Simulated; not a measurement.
# Pb2W2F8, LDA with spin-orbit coupling: a self-consistent calculation at fixed positions

Program: an electronic-structure code (development build), plane waves with its own PAW datasets. The cell is a known structure type with other elements put in, then strained and with its atoms displaced. It was generated, and needn't be a real material.

## Input

Lengths are in Å, energies in eV and positions fractional. Keys for the starting density, mixing and convergence are left out.

```yaml
crystal:
  lattice:
    - [0.006312, 5.45285, -0.050365]
    - [5.67518, 0.006312, -0.131595]
    - [2.986674, 2.785432, -6.475662]
  atoms:
    - { symbol: Pb, position: [0.876805, 0.624606, 0.74873] }
    - { symbol: Pb, position: [0.129286, 0.383356, 0.240411] }
    - { symbol: W, position: [0.367267, 0.127504, 0.751021] }
    - { symbol: W, position: [0.626842, 0.882237, 0.247292] }
    - { symbol: F, position: [0.146922, 0.289709, 0.914843] }
    - { symbol: F, position: [0.768272, 0.937541, 0.423627] }
    - { symbol: F, position: [0.42933, 0.807357, 0.927884] }
    - { symbol: F, position: [0.310268, 0.643826, 0.411909] }
    - { symbol: F, position: [0.846813, 0.722114, 0.075675] }
    - { symbol: F, position: [0.214335, 0.063781, 0.586948] }
    - { symbol: F, position: [0.575353, 0.186813, 0.077144] }
    - { symbol: F, position: [0.695088, 0.341202, 0.578481] }
kpoints:
  mp_grid: { grid: [4, 4, 3], shift: [0.0, 0.5, 0.5] }
magnetization:
  noncollinear: true
  spin_orbit: true
scf:
  occupations: { method: fermi_dirac }
hamiltonian:
  pseudopotentials: { kind: paw_fr }
  xc: lda
basis:
  ecutwfc: 420
```

## Result

- Free energy: -49927.0201 eV per cell, -4160.5850 eV per atom (its zero depends on the PAW datasets)
- Energy extrapolated to zero smearing: -49926.7774 eV per cell
- Valence electrons: 112
- k-points at the start of the run: 24
- Spin: spinor wavefunctions, with every site's spin moment under 0.01 μB

Electrons near each atom are the smooth valence density's integral over a sphere (radii in Å: Pb 1.40, W 1.40, F 0.96). The spheres may overlap, only waves up to 11 Å⁻¹ are summed, and the values aren't ionic charges.

| Atom | Electrons |
|---|---|
| Pb 1 | 11.94 |
| Pb 2 | 11.94 |
| W 3 | 13.21 |
| W 4 | 13.34 |
| F 5 | 6.71 |
| F 6 | 6.71 |
| F 7 | 6.73 |
| F 8 | 6.74 |
| F 9 | 6.69 |
| F 10 | 6.72 |
| F 11 | 6.79 |
| F 12 | 6.75 |

Long-wave Fourier components of the smooth valence density, as its integral over the cell times exp(-iG·r), in electrons:

| h k l | d, Å | Re | Im |
|---|---|---|---|
| 0 0 1 | 6.379 | 1.29 | 0.22 |
| 0 1 1 | 5.273 | 6.04 | 0.66 |
| 0 1 0 | 5.096 | 5.95 | -0.25 |
| 1 0 1 | 5.046 | 6.46 | 0.98 |
| 1 0 0 | 4.981 | -5.63 | -0.07 |
| 1 1 1 | 3.933 | -0.60 | -0.56 |
| 1 -1 0 | 3.927 | -1.18 | 1.55 |
| 0 1 2 | 3.480 | -7.50 | -0.31 |
| 1 1 2 | 3.417 | 33.5 | 0.47 |
| 1 0 2 | 3.383 | 7.12 | 1.10 |
| 1 -1 -1 | 3.373 | -35.5 | -0.86 |
| 0 1 -1 | 3.329 | -9.25 | 0.30 |
| 1 0 -1 | 3.324 | -8.12 | -1.81 |
| 1 -1 1 | 3.316 | 33.6 | 1.91 |

A later search on this cell and these settings reached a lower state, so the state above isn't the ground state.
